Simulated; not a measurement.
# O2Na5CuSN4W3, PBE: a self-consistent calculation at fixed positions

Program: an electronic-structure code (development build), plane waves with its own PAW datasets. The cell is a stack of two films. It was generated, and needn't be a real material.

## Input

Lengths are in Å, energies in eV and positions fractional. Keys for the starting density, mixing and convergence are left out.

```yaml
crystal:
  lattice:
    - [4.286456, 0.05783, -0.079432]
    - [0.05783, 4.294987, 0.070914]
    - [-0.243764, 0.217625, 13.304444]
  atoms:
    - { symbol: O, position: [0.321592, 0.478971, 0.070728] }
    - { symbol: O, position: [0.290078, 0.484744, 0.453528] }
    - { symbol: Na, position: [0.809144, 0.479631, 0.102744] }
    - { symbol: Na, position: [0.333719, 0.975858, 0.104285] }
    - { symbol: Na, position: [0.752598, 0.51231, 0.416879] }
    - { symbol: Na, position: [0.277188, 0.98437, 0.432407] }
    - { symbol: Cu, position: [0.315628, 0.510297, 0.604787] }
    - { symbol: Na, position: [0.296702, 0.467602, 0.26275] }
    - { symbol: S, position: [0.735783, 0.97035, 0.27472] }
    - { symbol: "N", position: [0.146458, 0.200564, 0.890483] }
    - { symbol: "N", position: [0.717485, 0.69514, 0.891435] }
    - { symbol: "N", position: [0.157496, 0.735544, 0.752683] }
    - { symbol: "N", position: [0.675729, 0.171292, 0.750969] }
    - { symbol: W, position: [0.198256, 0.64873, 0.888] }
    - { symbol: W, position: [0.142962, 0.184308, 0.754701] }
    - { symbol: W, position: [0.722057, 0.224476, 0.881791] }
kpoints:
  mp_grid: { grid: [4, 4, 2], shift: [0.5, 0.5, 0.5] }
magnetization:
  spin_polarized: false
scf:
  occupations: { method: fermi_dirac }
  lower_state_search: "off"
hamiltonian:
  pseudopotentials: { kind: paw }
  xc: pbe
basis:
  ecutwfc: 420
```

## Result

- Free energy: -48784.4389 eV per cell, -3049.0274 eV per atom (its zero depends on the PAW datasets)
- Energy extrapolated to zero smearing: -48784.3900 eV per cell
- Valence electrons: 144
- k-points at the start of the run: 16
- Spin: not polarised

Electrons near each atom are the smooth valence density's integral over a sphere (radii in Å: O 0.95, Na 1.40, Cu 1.40, S 1.32, N 1.02, W 1.40). The spheres may overlap, only waves up to 11 Å⁻¹ are summed, and the values aren't ionic charges.

| Atom | Electrons |
|---|---|
| O 1 | 5.59 |
| O 2 | 5.62 |
| Na 3 | 8.53 |
| Na 4 | 8.53 |
| Na 5 | 8.58 |
| Na 6 | 8.53 |
| Cu 7 | 18.39 |
| Na 8 | 8.32 |
| S 9 | 5.30 |
| N 10 | 5.55 |
| N 11 | 4.98 |
| N 12 | 5.13 |
| N 13 | 5.14 |
| W 14 | 13.22 |
| W 15 | 13.45 |
| W 16 | 13.68 |

Long-wave Fourier components of the smooth valence density, as its integral over the cell times exp(-iG·r), in electrons:

| h k l | d, Å | Re | Im |
|---|---|---|---|
| 0 0 1 | 13.292 | 9.90 | 21.3 |
| 0 0 2 | 6.646 | -2.76 | 15.6 |
| 0 0 3 | 4.431 | -16.3 | -6.46 |
| 0 1 0 | 4.292 | -29.5 | -9.88 |
| 1 0 0 | 4.283 | -5.41 | -33.9 |
| 0 1 1 | 4.125 | 18.2 | -2.87 |
| 1 0 -1 | 4.122 | -2.33 | 3.96 |
| 0 1 -1 | 4.045 | 0.87 | -3.70 |
| 1 0 1 | 4.033 | 16.8 | 22.6 |
| 1 0 -2 | 3.663 | 8.03 | -12.2 |
| 0 1 2 | 3.662 | -10.8 | 20.8 |
| 0 1 -2 | 3.551 | -14.4 | -2.86 |
| 1 0 2 | 3.540 | -23.4 | 7.88 |
| 0 0 4 | 3.323 | -26.7 | -0.45 |

This state isn't known to be the ground state.
